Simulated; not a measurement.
# Nb6In2, a composed functional: a self-consistent calculation at fixed positions

Program: an electronic-structure code (development build), plane waves with its own PAW datasets. The cell is strained, with displaced atoms. It was generated, and needn't be a real material.

## Input

Lengths are in Å, energies in eV and positions fractional. Keys for the starting density, mixing and convergence are left out.

```yaml
crystal:
  lattice:
    - [5.171083, 0.059943, -0.011125]
    - [0.059943, 5.562201, 0.013697]
    - [-0.011125, 0.013697, 5.414979]
  atoms:
    - { symbol: Nb, position: [0.253672, 0.003546, 0.47058] }
    - { symbol: Nb, position: [0.536126, 0.726148, 0.975212] }
    - { symbol: Nb, position: [0.743839, 0.982545, 0.490008] }
    - { symbol: Nb, position: [0.500298, 0.240961, 0.043644] }
    - { symbol: Nb, position: [0.00023, 0.50533, 0.754418] }
    - { symbol: Nb, position: [0.971325, 0.53068, 0.263296] }
    - { symbol: In, position: [0.993689, 0.980398, 0.013458] }
    - { symbol: In, position: [0.518757, 0.534127, 0.490667] }
kpoints:
  mp_grid: { grid: [4, 3, 4], shift: [0.0, 0.0, 0.0] }
magnetization:
  spin_polarized: false
scf:
  occupations: { method: gaussian, width: 0.2331 }
  lower_state_search: "off"
hamiltonian:
  pseudopotentials: { kind: paw }
  xc: { exchange: rpw86, correlation: vwn5 }
basis:
  ecutwfc: 420
```

## Result

- Free energy: -39231.9404 eV per cell, -4903.9926 eV per atom (its zero depends on the PAW datasets)
- Energy extrapolated to zero smearing: -39231.8192 eV per cell
- Valence electrons: 104
- k-points at the start of the run: 26
- Spin: not polarised

Electrons near each atom are the smooth valence density's integral over a sphere (radii in Å: Nb 1.40, In 1.40). The spheres may overlap, only waves up to 11 Å⁻¹ are summed, and the values aren't ionic charges.

| Atom | Electrons |
|---|---|
| Nb 1 | 11.47 |
| Nb 2 | 11.43 |
| Nb 3 | 11.53 |
| Nb 4 | 11.34 |
| Nb 5 | 11.38 |
| Nb 6 | 11.49 |
| In 7 | 11.85 |
| In 8 | 11.92 |

Long-wave Fourier components of the smooth valence density, as its integral over the cell times exp(-iG·r), in electrons:

| h k l | d, Å | Re | Im |
|---|---|---|---|
| 0 1 0 | 5.561 | -0.69 | 6.90 |
| 0 0 1 | 5.415 | -0.92 | -5.34 |
| 1 0 0 | 5.170 | -0.48 | 5.85 |
| 0 1 1 | 3.889 | -1.50 | -4.51 |
| 0 1 -1 | 3.870 | 2.71 | 1.32 |
| 1 1 0 | 3.829 | -2.37 | -1.18 |
| 1 0 -1 | 3.747 | 1.40 | -0.04 |
| 1 -1 0 | 3.745 | 4.89 | -3.87 |
| 1 0 1 | 3.731 | 2.03 | 1.93 |
| 1 1 1 | 3.127 | 3.17 | 2.69 |
| 1 1 -1 | 3.126 | -0.80 | 4.55 |
| 1 -1 -1 | 3.090 | 8.24 | -0.46 |
| 1 -1 1 | 3.071 | -4.08 | -2.68 |
| 0 2 0 | 2.780 | 25.6 | -5.47 |

This state isn't known to be the ground state.
